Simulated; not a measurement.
# Au2TmIn, r2SCANh: a self-consistent calculation at fixed positions

Program: an electronic-structure code (development build), plane waves with its own PAW datasets. The cell matches entry 1510433 of the Crystallography Open Database, at 1.038 times its volume per atom.

## Input

Lengths are in Å, energies in eV and positions fractional. Keys for the starting density, mixing and convergence are left out.

```yaml
crystal:
  lattice:
    - [0.0, 3.470397, 3.470397]
    - [3.470397, 0.0, 3.470397]
    - [3.470397, 3.470397, 0.0]
  atoms:
    - { symbol: Au, position: [0.25, 0.25, 0.25] }
    - { symbol: Au, position: [0.75, 0.75, 0.75] }
    - { symbol: Tm, position: [0.5, 0.5, 0.5] }
    - { symbol: In, position: [0.0, 0.0, 0.0] }
kpoints:
  mp_grid: { grid: [3, 3, 3], shift: [0, 0, 0] }
magnetization:
  spin_polarized: false
scf:
  occupations: { method: fermi_dirac, width: 0.0332 }
hamiltonian:
  pseudopotentials: { kind: paw }
  xc: r2scanh
basis:
  ecutwfc: 500
```

## Result

The hybrid ran on the mesh above. Its free energy and density were then corrected to a 5×5×5 mesh, by adding the change that an r2SCAN run showed between the two meshes.

- Free energy: -44857.5913 eV per cell, -11214.3978 eV per atom (its zero depends on the PAW datasets)
- Valence electrons: 74
- k-points at the start of the run: 4
- Spin: not polarised

Electrons near each atom are the smooth valence density's integral over a sphere (radii in Å: Au 1.40, Tm 1.40, In 1.40). The spheres may overlap, only waves up to 11 Å⁻¹ are summed, and the values aren't ionic charges.

| Atom | Electrons |
|---|---|
| Au 1 | 17.91 |
| Au 2 | 17.91 |
| Tm 3 | 20.97 |
| In 4 | 11.39 |

Long-wave Fourier components of the smooth valence density, as its integral over the cell times exp(-iG·r), in electrons:

| h k l | d, Å | Re | Im |
|---|---|---|---|
| 0 0 1 | 4.007 | -8.86 | 0.00 |
| 0 1 0 | 4.007 | -8.86 | 0.00 |
| 1 0 0 | 4.007 | -8.86 | 0.00 |
| 1 1 1 | 4.007 | -8.86 | 0.00 |
| 0 1 1 | 3.470 | -0.84 | 0.00 |
| 1 0 1 | 3.470 | -0.84 | 0.00 |
| 1 1 0 | 3.470 | -0.84 | 0.00 |
| 0 1 -1 | 2.454 | 39.1 | 0.00 |
| 1 0 -1 | 2.454 | 39.1 | 0.00 |
| 1 1 2 | 2.454 | 39.1 | 0.00 |
| 1 2 1 | 2.454 | 39.1 | 0.00 |
| 1 -1 0 | 2.454 | 39.1 | 0.00 |
| 2 1 1 | 2.454 | 39.1 | 0.00 |
| 0 1 2 | 2.093 | -7.16 | 0.00 |

This state isn't known to be the ground state.
